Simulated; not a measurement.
# FeO3La, r2SCAN: a self-consistent calculation at fixed positions

Program: an electronic-structure code (development build), plane waves with its own PAW datasets. The cell matches entry 1542144 of the Crystallography Open Database, at 0.971 times its volume per atom.

## Input

Lengths are in Å, energies in eV and positions fractional. Keys for the starting density, mixing and convergence are left out.

```yaml
crystal:
  lattice:
    - [3.85183928, 0.0, 0.0]
    - [0.0, 3.85183928, 0.0]
    - [0.0, 0.0, 3.85183928]
  atoms:
    - { symbol: Fe, position: [0.5, 0.5, 0.5] }
    - { symbol: O, position: [0.5, 0.5, 0.0] }
    - { symbol: O, position: [0.0, 0.5, 0.5] }
    - { symbol: O, position: [0.5, 0.0, 0.5] }
    - { symbol: La, position: [0.0, 0.0, 0.0] }
kpoints:
  mp_grid: { grid: [5, 5, 5], shift: [0.0, 0.0, 0.0] }
magnetization:
  spin_polarized: false
scf:
  occupations: { method: gaussian, width: 0.0191 }
  lower_state_search: "off"
hamiltonian:
  pseudopotentials: { kind: paw }
  xc: r2scan
basis:
  ecutwfc: 500
```

## Result

- Free energy: -12460.8679 eV per cell, -2492.1736 eV per atom (its zero depends on the PAW datasets)
- Energy extrapolated to zero smearing: -12460.8666 eV per cell
- Valence electrons: 45
- k-points at the start of the run: 10
- Spin: not polarised

Electrons near each atom are the smooth valence density's integral over a sphere (radii in Å: Fe 1.40, O 0.95, La 1.40). The spheres may overlap, only waves up to 11 Å⁻¹ are summed, and the values aren't ionic charges.

| Atom | Electrons |
|---|---|
| Fe 1 | 16.84 |
| O 2 | 5.75 |
| O 3 | 5.75 |
| O 4 | 5.75 |
| La 5 | 8.06 |

Long-wave Fourier components of the smooth valence density, as the integral over the cell of the density times exp(-iG·r), in electrons:

| h k l | d, Å | Re | Im |
|---|---|---|---|
| 0 0 1 | 3.852 | -12.2 | 0.00 |
| 0 1 0 | 3.852 | -12.2 | 0.00 |
| 1 0 0 | 3.852 | -12.2 | 0.00 |
| 0 1 1 | 2.724 | 9.77 | 0.00 |
| 0 1 -1 | 2.724 | 9.77 | 0.00 |
| 1 0 1 | 2.724 | 9.77 | 0.00 |
| 1 0 -1 | 2.724 | 9.77 | 0.00 |
| 1 1 0 | 2.724 | 9.77 | 0.00 |
| 1 -1 0 | 2.724 | 9.77 | 0.00 |
| 1 1 1 | 2.224 | 3.27 | 0.00 |
| 1 1 -1 | 2.224 | 3.27 | 0.00 |
| 1 -1 1 | 2.224 | 3.27 | 0.00 |
| 1 -1 -1 | 2.224 | 3.27 | 0.00 |
| 0 0 2 | 1.926 | 17.8 | 0.00 |

This state isn't known to be the ground state. Spin polarisation was switched off, and a magnetic state may lie much lower.
